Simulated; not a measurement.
# Cd2V4O8, PBE: a self-consistent calculation at fixed positions

Program: an electronic-structure code (development build), plane waves with its own PAW datasets. The cell matches entry 9012330 of the Crystallography Open Database, at 0.990 times its volume per atom.

## Input

Lengths are in Å, energies in eV and positions fractional. Keys for the starting density, mixing and convergence are left out.

```yaml
crystal:
  lattice:
    - [0.0, 4.332253, 4.332253]
    - [4.332253, 0.0, 4.332253]
    - [4.332253, 4.332253, 0.0]
  atoms:
    - { symbol: Cd, position: [0.0, 0.0, 0.0] }
    - { symbol: Cd, position: [0.25, 0.25, 0.25] }
    - { symbol: V, position: [0.625, 0.625, 0.625] }
    - { symbol: V, position: [0.125, 0.625, 0.625] }
    - { symbol: V, position: [0.625, 0.625, 0.125] }
    - { symbol: V, position: [0.625, 0.125, 0.625] }
    - { symbol: O, position: [0.394, 0.394, 0.394] }
    - { symbol: O, position: [0.432, 0.856, 0.856] }
    - { symbol: O, position: [0.394, 0.394, 0.818] }
    - { symbol: O, position: [0.856, 0.432, 0.856] }
    - { symbol: O, position: [0.818, 0.394, 0.394] }
    - { symbol: O, position: [0.856, 0.856, 0.856] }
    - { symbol: O, position: [0.394, 0.818, 0.394] }
    - { symbol: O, position: [0.856, 0.856, 0.432] }
kpoints:
  mp_grid: { grid: [4, 4, 4], shift: [0.0, 0.0, 0.0] }
magnetization:
  spin_polarized: false
scf:
  occupations: { method: fermi_dirac }
  lower_state_search: "off"
hamiltonian:
  pseudopotentials: { kind: paw }
  xc: pbe
basis:
  ecutwfc: 420
```

## Result

- Free energy: -32702.9693 eV per cell, -2335.9264 eV per atom (its zero depends on the PAW datasets)
- Energy extrapolated to zero smearing: -32702.6627 eV per cell
- Valence electrons: 140
- k-points at the start of the run: 8
- Spin: not polarised

Electrons near each atom are the smooth valence density's integral over a sphere (radii in Å: Cd 1.40, V 1.40, O 0.95). The spheres may overlap, only waves up to 11 Å⁻¹ are summed, and the values aren't ionic charges.

| Atom | Electrons |
|---|---|
| Cd 1 | 18.87 |
| Cd 2 | 18.87 |
| V 3 | 12.84 |
| V 4 | 12.84 |
| V 5 | 12.84 |
| V 6 | 12.84 |
| O 7 | 5.73 |
| O 8 | 5.73 |
| O 9 | 5.73 |
| O 10 | 5.73 |
| O 11 | 5.73 |
| O 12 | 5.73 |
| O 13 | 5.73 |
| O 14 | 5.73 |

Long-wave Fourier components of the smooth valence density, as its integral over the cell times exp(-iG·r), in electrons:

| h k l | d, Å | Re | Im |
|---|---|---|---|
| 0 0 1 | 5.003 | -3.64 | 3.64 |
| 0 1 0 | 5.003 | -3.64 | 3.64 |
| 1 0 0 | 5.003 | -3.64 | 3.64 |
| 1 1 1 | 5.003 | -3.64 | -3.64 |
| 0 1 -1 | 3.063 | 29.3 | 0.00 |
| 1 0 -1 | 3.063 | 29.3 | 0.00 |
| 1 1 2 | 3.063 | 29.3 | 0.00 |
| 1 2 1 | 3.063 | 29.3 | 0.00 |
| 1 -1 0 | 3.063 | 29.3 | 0.00 |
| 2 1 1 | 3.063 | 29.3 | 0.00 |
| 0 1 2 | 2.612 | 21.3 | 21.3 |
| 0 2 1 | 2.612 | 21.3 | 21.3 |
| 1 0 2 | 2.612 | 21.3 | 21.3 |
| 1 1 -1 | 2.612 | 21.3 | -21.3 |

This state isn't known to be the ground state.
